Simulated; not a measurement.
# MnBa2TeO6, PBE with on-site exact exchange: a self-consistent calculation at fixed positions

Program: an electronic-structure code (development build), plane waves with its own PAW datasets. The cell is strained, with displaced atoms. It was generated, and needn't be a real material.

## Input

Lengths are in Å, energies in eV and positions fractional. Keys for the starting density, mixing and convergence are left out.

```yaml
crystal:
  lattice:
    - [2.903866, 1.676741, 4.741828]
    - [-2.905371, 1.67521, 4.743292]
    - [-0.002078, -3.35361, 4.743143]
  atoms:
    - { symbol: Mn, position: [0.960837, 0.02896, 0.009865] }
    - { symbol: Ba, position: [0.22591, 0.257624, 0.239492] }
    - { symbol: Ba, position: [0.711588, 0.766136, 0.78481] }
    - { symbol: Te, position: [0.483885, 0.462855, 0.52749] }
    - { symbol: O, position: [0.730292, 0.696006, 0.286617] }
    - { symbol: O, position: [0.277644, 0.751865, 0.733094] }
    - { symbol: O, position: [0.742873, 0.269213, 0.71389] }
    - { symbol: O, position: [0.729783, 0.276516, 0.259169] }
    - { symbol: O, position: [0.271759, 0.302492, 0.725831] }
    - { symbol: O, position: [0.27773, 0.756316, 0.234579] }
kpoints:
  mp_grid: { grid: [4, 4, 4], shift: [0.0, 0.0, 0.0] }
magnetization:
  spin_polarized: true
scf:
  occupations: { method: fermi_dirac, width: 0.0112 }
hamiltonian:
  pseudopotentials: { kind: paw }
  xc: pbe
  hubbard:
    projectors: all-electron-ortho-atomic
    sites: [{ species: Mn, l: d, exx: { coeff: 0.26 } }]
basis:
  ecutwfc: 420
```

## Result

- Free energy: -26177.2153 eV per cell, -2617.7215 eV per atom (its zero depends on the PAW datasets)
- Energy extrapolated to zero smearing: -26177.2153 eV per cell
- Valence electrons: 87
- k-points at the start of the run: 36
- Spin: collinear
- Total spin moment of the cell: about 5.0 μB

Electrons near each atom are the smooth valence density's integral over a sphere (radii in Å: Mn 1.40, Ba 1.40, Te 1.40, O 0.95). The spheres may overlap, only waves up to 11 Å⁻¹ are summed, and the values aren't ionic charges. The spin moments are the program's own, from other spheres that don't overlap.

| Atom | Electrons | Spin moment, μB |
|---|---|---|
| Mn 1 | 14.01 | 4.09 |
| Ba 2 | 7.41 | 0.00 |
| Ba 3 | 7.43 | 0.00 |
| Te 4 | 16.51 | 0.01 |
| O 5 | 5.72 | 0.03 |
| O 6 | 5.67 | 0.02 |
| O 7 | 5.83 | 0.03 |
| O 8 | 5.81 | 0.03 |
| O 9 | 6.20 | 0.02 |
| O 10 | 5.68 | 0.02 |

Eigenvalues of the Hubbard occupation matrices (spin up; spin down):

- Mn 1 3d: 0.98 0.98 1.00 1.00 1.00; 0.03 0.04 0.04 0.06 0.09

Long-wave Fourier components of the smooth valence density, as the integral over the cell of the density times exp(-iG·r), in electrons:

| h k l | d, Å | Re | Im |
|---|---|---|---|
| 1 0 0 | 4.743 | -4.82 | 1.87 |
| 1 1 1 | 4.743 | -5.59 | -1.75 |
| 0 1 0 | 4.742 | -4.10 | -4.74 |
| 0 0 1 | 4.742 | -1.45 | 1.00 |
| 0 1 1 | 4.109 | 22.8 | 0.60 |
| 1 1 0 | 4.106 | 23.3 | 0.47 |
| 1 0 1 | 4.106 | 22.9 | -1.42 |
| 1 0 -1 | 2.905 | 15.8 | 5.33 |
| 1 -1 0 | 2.905 | 15.5 | 3.94 |
| 1 2 1 | 2.905 | 17.3 | 2.71 |
| 1 1 2 | 2.905 | 16.6 | -2.60 |
| 2 1 1 | 2.904 | 16.6 | 6.17 |
| 0 1 -1 | 2.903 | 17.1 | 3.09 |
| 1 -1 -1 | 2.478 | 3.05 | 4.42 |

This state isn't known to be the ground state.
